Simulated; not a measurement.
# BiNi2Pr3O6, r2SCAN: a self-consistent calculation at fixed positions

Program: an electronic-structure code (development build), plane waves with its own PAW datasets. The cell is a known structure type with other elements put in, at an estimated volume. It was generated, and needn't be a real material.

## Input

Lengths are in Å, energies in eV and positions fractional. Keys for the starting density, mixing and convergence are left out.

```yaml
crystal:
  lattice:
    - [2.93734, 5.08248, 0.0]
    - [2.93734, -5.08248, 0.0]
    - [1.970298, 0.0, -5.504333]
  atoms:
    - { symbol: Bi, position: [0.0, 0.0, 0.0] }
    - { symbol: Ni, position: [0.3337, 0.6663, 0.0] }
    - { symbol: Ni, position: [0.6663, 0.3337, 0.0] }
    - { symbol: Pr, position: [0.164, 0.836, 0.5] }
    - { symbol: Pr, position: [0.836, 0.164, 0.5] }
    - { symbol: Pr, position: [0.5, 0.5, 0.5] }
    - { symbol: O, position: [0.7632, 0.7632, 0.771] }
    - { symbol: O, position: [0.2368, 0.2368, 0.229] }
    - { symbol: O, position: [0.4083, 0.0873, 0.7717] }
    - { symbol: O, position: [0.9127, 0.5917, 0.2283] }
    - { symbol: O, position: [0.5917, 0.9127, 0.2283] }
    - { symbol: O, position: [0.0873, 0.4083, 0.7717] }
kpoints:
  mp_grid: { grid: [4, 4, 3], shift: [0.0, 0.0, 0.0] }
magnetization:
  spin_polarized: false
scf:
  occupations: { method: fermi_dirac }
  lower_state_search: standard
hamiltonian:
  pseudopotentials: { kind: paw }
  xc: r2scan
basis:
  ecutwfc: 500
```

## Result

- Free energy: -48359.9398 eV per cell, -4029.9950 eV per atom (its zero depends on the PAW datasets)
- Energy extrapolated to zero smearing: -48359.5186 eV per cell
- Valence electrons: 126
- k-points at the start of the run: 17
- Spin: not polarised

Electrons near each atom are the smooth valence density's integral over a sphere (radii in Å: Bi 1.40, Ni 1.38, Pr 1.40, O 0.95). The spheres may overlap, only waves up to 11 Å⁻¹ are summed, and the values aren't ionic charges.

| Atom | Electrons |
|---|---|
| Bi 1 | 12.90 |
| Ni 2 | 17.18 |
| Ni 3 | 17.18 |
| Pr 4 | 10.59 |
| Pr 5 | 10.59 |
| Pr 6 | 10.61 |
| O 7 | 5.69 |
| O 8 | 5.69 |
| O 9 | 5.68 |
| O 10 | 5.68 |
| O 11 | 5.68 |
| O 12 | 5.68 |

Long-wave Fourier components of the smooth valence density, as its integral over the cell times exp(-iG·r), in electrons:

| h k l | d, Å | Re | Im |
|---|---|---|---|
| 0 0 1 | 5.504 | 19.9 | 0.00 |
| 1 -1 0 | 5.082 | -2.43 | 0.00 |
| 1 0 0 | 4.858 | -3.47 | 0.00 |
| 0 1 0 | 4.858 | -3.47 | 0.00 |
| 1 0 1 | 4.334 | -4.47 | 0.00 |
| 0 1 1 | 4.334 | -4.47 | 0.00 |
| 1 -1 1 | 3.734 | -5.58 | 0.00 |
| 1 -1 -1 | 3.734 | -5.58 | 0.00 |
| 1 0 -1 | 3.202 | -6.50 | 0.00 |
| 0 1 -1 | 3.202 | -6.50 | 0.00 |
| 1 1 1 | 2.893 | 14.1 | 0.00 |
| 1 -2 0 | 2.889 | 19.1 | 0.00 |
| 2 -1 0 | 2.889 | 19.1 | 0.00 |
| 1 0 2 | 2.772 | -6.46 | 0.00 |

This state isn't known to be the ground state.
